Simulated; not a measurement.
# La2Si4Al2B, RPBE: a self-consistent calculation at fixed positions

Program: an electronic-structure code (development build), plane waves with its own PAW datasets. The cell is a crystal's, with a point defect. It was generated, and needn't be a real material.

## Input

Lengths are in Å, energies in eV and positions fractional. Keys for the starting density, mixing and convergence are left out.

```yaml
crystal:
  lattice:
    - [2.089285, 3.596726, -0.002808]
    - [-2.099525, 3.602638, -0.01473]
    - [0.032496, -0.0276, 11.305166]
  atoms:
    - { symbol: La, position: [0.99573, 0.996211, 0.190018] }
    - { symbol: La, position: [0.011007, 4.9e-05, 0.80841] }
    - { symbol: Si, position: [0.339458, 0.34158, 0.992392] }
    - { symbol: Si, position: [0.663735, 0.666192, 0.00504] }
    - { symbol: Si, position: [0.325937, 0.332168, 0.360745] }
    - { symbol: Si, position: [0.669709, 0.67032, 0.644127] }
    - { symbol: Al, position: [0.328846, 0.340203, 0.582228] }
    - { symbol: Al, position: [0.661635, 0.673128, 0.413757] }
    - { symbol: B, position: [0.964874, 0.054553, 0.461823] }
kpoints:
  mp_grid: { grid: [5, 5, 2], shift: [0.0, 0.0, 0.5] }
magnetization:
  spin_polarized: false
scf:
  occupations: { method: fermi_dirac }
  lower_state_search: "off"
hamiltonian:
  pseudopotentials: { kind: paw }
  xc: rpbe
basis:
  ecutwfc: 420
```

## Result

- Free energy: -16314.1660 eV per cell, -1812.6851 eV per atom (its zero depends on the PAW datasets)
- Energy extrapolated to zero smearing: -16314.0885 eV per cell
- Valence electrons: 47
- k-points at the start of the run: 25
- Spin: not polarised

Electrons near each atom are the smooth valence density's integral over a sphere (radii in Å: La 1.40, Si 1.40, Al 1.40, B 1.15). The spheres may overlap, only waves up to 11 Å⁻¹ are summed, and the values aren't ionic charges.

| Atom | Electrons |
|---|---|
| La 1 | 8.27 |
| La 2 | 8.27 |
| Si 3 | 3.48 |
| Si 4 | 3.48 |
| Si 5 | 3.55 |
| Si 6 | 3.49 |
| Al 7 | 2.24 |
| Al 8 | 2.39 |
| B 9 | 2.41 |

Long-wave Fourier components of the smooth valence density, as its integral over the cell times exp(-iG·r), in electrons:

| h k l | d, Å | Re | Im |
|---|---|---|---|
| 0 0 1 | 11.305 | 2.68 | -0.57 |
| 0 0 2 | 5.652 | -3.31 | 1.15 |
| 0 0 3 | 3.768 | -4.55 | -1.36 |
| 0 1 0 | 3.625 | 7.82 | -0.32 |
| 1 0 0 | 3.616 | 7.89 | 0.15 |
| 1 1 0 | 3.600 | 7.92 | -0.28 |
| 0 1 -1 | 3.459 | 3.48 | 1.00 |
| 1 0 1 | 3.447 | 1.31 | -0.76 |
| 0 1 1 | 3.444 | 0.88 | 0.21 |
| 1 0 -1 | 3.442 | 2.81 | 0.07 |
| 1 1 -1 | 3.435 | 0.71 | 0.56 |
| 1 1 1 | 3.425 | 4.07 | -0.19 |
| 0 1 -2 | 3.062 | -7.76 | -1.05 |
| 1 0 2 | 3.050 | -4.55 | 0.84 |

This state isn't known to be the ground state.
